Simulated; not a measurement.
# AlNiBe4H4, r2SCAN +U: a self-consistent calculation at fixed positions

Program: an electronic-structure code (development build), plane waves with its own PAW datasets. The cell is a stack of two films. It was generated, and needn't be a real material.

## Input

Lengths are in Å, energies in eV and positions fractional. Keys for the starting density, mixing and convergence are left out.

```yaml
crystal:
  lattice:
    - [2.694897, 0.011021, 0.021191]
    - [-0.011021, -2.629968, 0.056867]
    - [0.079696, -0.213868, 10.169553]
  atoms:
    - { symbol: Al, position: [0.178277, 0.582543, 0.214987] }
    - { symbol: Ni, position: [0.720328, 0.051804, 0.070844] }
    - { symbol: Be, position: [0.676574, 0.526123, 0.400479] }
    - { symbol: Be, position: [0.132611, 0.032315, 0.559138] }
    - { symbol: Be, position: [0.652509, 0.519607, 0.741352] }
    - { symbol: Be, position: [0.148458, 0.039738, 0.909952] }
    - { symbol: H, position: [0.159323, 0.028909, 0.403092] }
    - { symbol: H, position: [0.644745, 0.537069, 0.569231] }
    - { symbol: H, position: [0.163085, 0.020236, 0.732767] }
    - { symbol: H, position: [0.633779, 0.512722, 0.898415] }
kpoints:
  mp_grid: { grid: [7, 7, 2], shift: [0.5, 0.5, 0.0] }
magnetization:
  spin_polarized: true
scf:
  occupations: { method: fermi_dirac }
hamiltonian:
  pseudopotentials: { kind: paw }
  xc: r2scan
  hubbard:
    projectors: all-electron-ortho-atomic
    sites: [{ species: Ni, l: d, u_eff: 1.79 }]
basis:
  ecutwfc: 500
```

## Result

- Free energy: -6816.9821 eV per cell, -681.6982 eV per atom (its zero depends on the PAW datasets)
- Energy extrapolated to zero smearing: -6816.9416 eV per cell
- Valence electrons: 33
- k-points at the start of the run: 50
- Spin: collinear, with every site's spin moment under 0.01 μB

Electrons near each atom are the smooth valence density's integral over a sphere (radii in Å: Al 1.40, Ni 1.38, Be 1.31, H 0.66). The spheres may overlap, only waves up to 11 Å⁻¹ are summed, and the values aren't ionic charges.

| Atom | Electrons |
|---|---|
| Al 1 | 2.71 |
| Ni 2 | 18.23 |
| Be 3 | 2.14 |
| Be 4 | 2.07 |
| Be 5 | 2.04 |
| Be 6 | 2.24 |
| H 7 | 0.67 |
| H 8 | 0.67 |
| H 9 | 0.66 |
| H 10 | 0.65 |

Eigenvalues of the Hubbard occupation matrices (spin up; spin down):

- Ni 2 3d: 0.86 0.89 0.92 0.93 0.95; 0.86 0.89 0.92 0.93 0.95

Long-wave Fourier components of the smooth valence density, as its integral over the cell times exp(-iG·r), in electrons:

| h k l | d, Å | Re | Im |
|---|---|---|---|
| 0 0 1 | 10.162 | 13.7 | -6.40 |
| 0 0 2 | 5.081 | 9.52 | -11.2 |
| 0 0 3 | 3.387 | 2.77 | -13.5 |
| 1 0 0 | 2.695 | -2.27 | 12.4 |
| 0 1 0 | 2.628 | 11.9 | -4.00 |
| 1 0 1 | 2.615 | 2.86 | 12.1 |
| 1 0 -1 | 2.594 | -7.37 | 10.6 |
| 0 1 1 | 2.571 | 8.94 | -8.79 |
| 0 0 4 | 2.540 | -3.06 | -11.6 |
| 0 1 -1 | 2.518 | 12.0 | 1.49 |
| 1 0 2 | 2.396 | 7.70 | 9.49 |
| 0 1 2 | 2.376 | 4.01 | -11.1 |
| 1 0 -2 | 2.365 | -10.7 | 5.98 |
| 0 1 -2 | 2.295 | 9.31 | 6.18 |

This state isn't known to be the ground state.
